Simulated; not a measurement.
# Li2B2O4V2Pt6, a composed functional +U: a self-consistent calculation at fixed positions

Program: an electronic-structure code (development build), plane waves with its own PAW datasets. The cell is a stack of two films. It was generated, and needn't be a real material.

## Input

Lengths are in Å, energies in eV and positions fractional. Keys for the starting density, mixing and convergence are left out.

```yaml
crystal:
  lattice:
    - [4.043091, -0.031917, 0.013347]
    - [-1.082276, 3.92765, 0.013795]
    - [0.038861, 0.05237, 12.185116]
  atoms:
    - { symbol: Li, position: [0.272885, 0.102772, 0.287793], spin: 0.0 }
    - { symbol: Li, position: [0.983311, 0.47538, 0.194354], spin: 0.0 }
    - { symbol: B, position: [0.63387, 0.848595, 0.10566], spin: 0.0 }
    - { symbol: B, position: [0.305828, 0.217723, 0.045143], spin: 0.0 }
    - { symbol: O, position: [0.770514, 0.795018, 0.231443], spin: 0.0 }
    - { symbol: O, position: [0.884668, 0.976026, 0.048138], spin: 0.0 }
    - { symbol: O, position: [0.314007, 0.543644, 0.082315], spin: 0.0 }
    - { symbol: O, position: [0.507365, 0.127417, 0.139798], spin: 0.0 }
    - { symbol: V, position: [0.908943, 0.533479, 0.560521], spin: 2.0 }
    - { symbol: V, position: [0.91143, 0.510368, 0.879019], spin: 2.0 }
    - { symbol: Pt, position: [0.372769, 0.501641, 0.391547], spin: 0.0 }
    - { symbol: Pt, position: [0.421049, 0.535491, 0.716107], spin: 0.0 }
    - { symbol: Pt, position: [0.378605, 0.01988, 0.566871], spin: 0.0 }
    - { symbol: Pt, position: [0.391094, 0.015015, 0.882793], spin: 0.0 }
    - { symbol: Pt, position: [0.875366, 0.012952, 0.412318], spin: 0.0 }
    - { symbol: Pt, position: [0.884563, 0.033173, 0.709167], spin: 0.0 }
kpoints:
  mp_grid: { grid: [5, 5, 2], shift: [0.0, 0.0, 0.5] }
magnetization:
  spin_polarized: true
scf:
  occupations: { method: fermi_dirac }
hamiltonian:
  pseudopotentials: { kind: paw }
  xc: { exchange: rpw86, correlation: lda }
  hubbard:
    projectors: all-electron-ortho-atomic
    sites: [{ species: V, l: d, u_eff: 1.95 }]
basis:
  ecutwfc: 420
```

## Result

- Free energy: -85134.7712 eV per cell, -5320.9232 eV per atom (its zero depends on the PAW datasets)
- Energy extrapolated to zero smearing: -85134.6499 eV per cell
- Valence electrons: 170
- k-points at the start of the run: 25
- Spin: collinear
- Total spin moment of the cell: about 4.5 μB

Electrons near each atom are the smooth valence density's integral over a sphere (radii in Å: Li 1.40, B 1.15, O 0.95, V 1.40, Pt 1.40). The spheres may overlap, only waves up to 11 Å⁻¹ are summed, and the values aren't ionic charges. The spin moments are the program's own, from other spheres that don't overlap.

| Atom | Electrons | Spin moment, μB |
|---|---|---|
| Li 1 | 4.32 | 0.00 |
| Li 2 | 3.70 | 0.00 |
| B 3 | 5.63 | 0.00 |
| B 4 | 4.08 | -0.01 |
| O 5 | 5.69 | -0.01 |
| O 6 | 6.08 | 0.00 |
| O 7 | 5.99 | 0.01 |
| O 8 | 6.02 | 0.00 |
| V 9 | 12.37 | 1.71 |
| V 10 | 12.01 | 2.17 |
| Pt 11 | 17.23 | -0.01 |
| Pt 12 | 17.35 | -0.04 |
| Pt 13 | 17.26 | -0.04 |
| Pt 14 | 17.17 | 0.00 |
| Pt 15 | 17.25 | -0.04 |
| Pt 16 | 17.37 | -0.02 |

Long-wave Fourier components of the smooth valence density, as its integral over the cell times exp(-iG·r), in electrons:

| h k l | d, Å | Re | Im |
|---|---|---|---|
| 0 0 1 | 12.185 | -21.5 | 22.7 |
| 0 0 2 | 6.092 | 2.46 | 3.77 |
| 0 0 3 | 4.061 | -1.20 | -12.9 |
| 0 1 0 | 3.919 | 13.1 | 0.41 |
| 1 0 0 | 3.889 | -7.40 | -3.10 |
| 0 1 1 | 3.740 | 2.50 | 1.47 |
| 0 1 -1 | 3.721 | -0.23 | -1.71 |
| 1 0 1 | 3.714 | -0.60 | -1.13 |
| 1 0 -1 | 3.696 | -5.95 | 0.01 |
| 0 1 2 | 3.309 | 7.20 | -5.69 |
| 1 0 2 | 3.291 | 6.59 | -2.94 |
| 0 1 -2 | 3.283 | 4.34 | 0.55 |
| 1 0 -2 | 3.265 | 0.22 | -8.54 |
| 1 -1 0 | 3.238 | 8.46 | 9.27 |

This state isn't known to be the ground state.
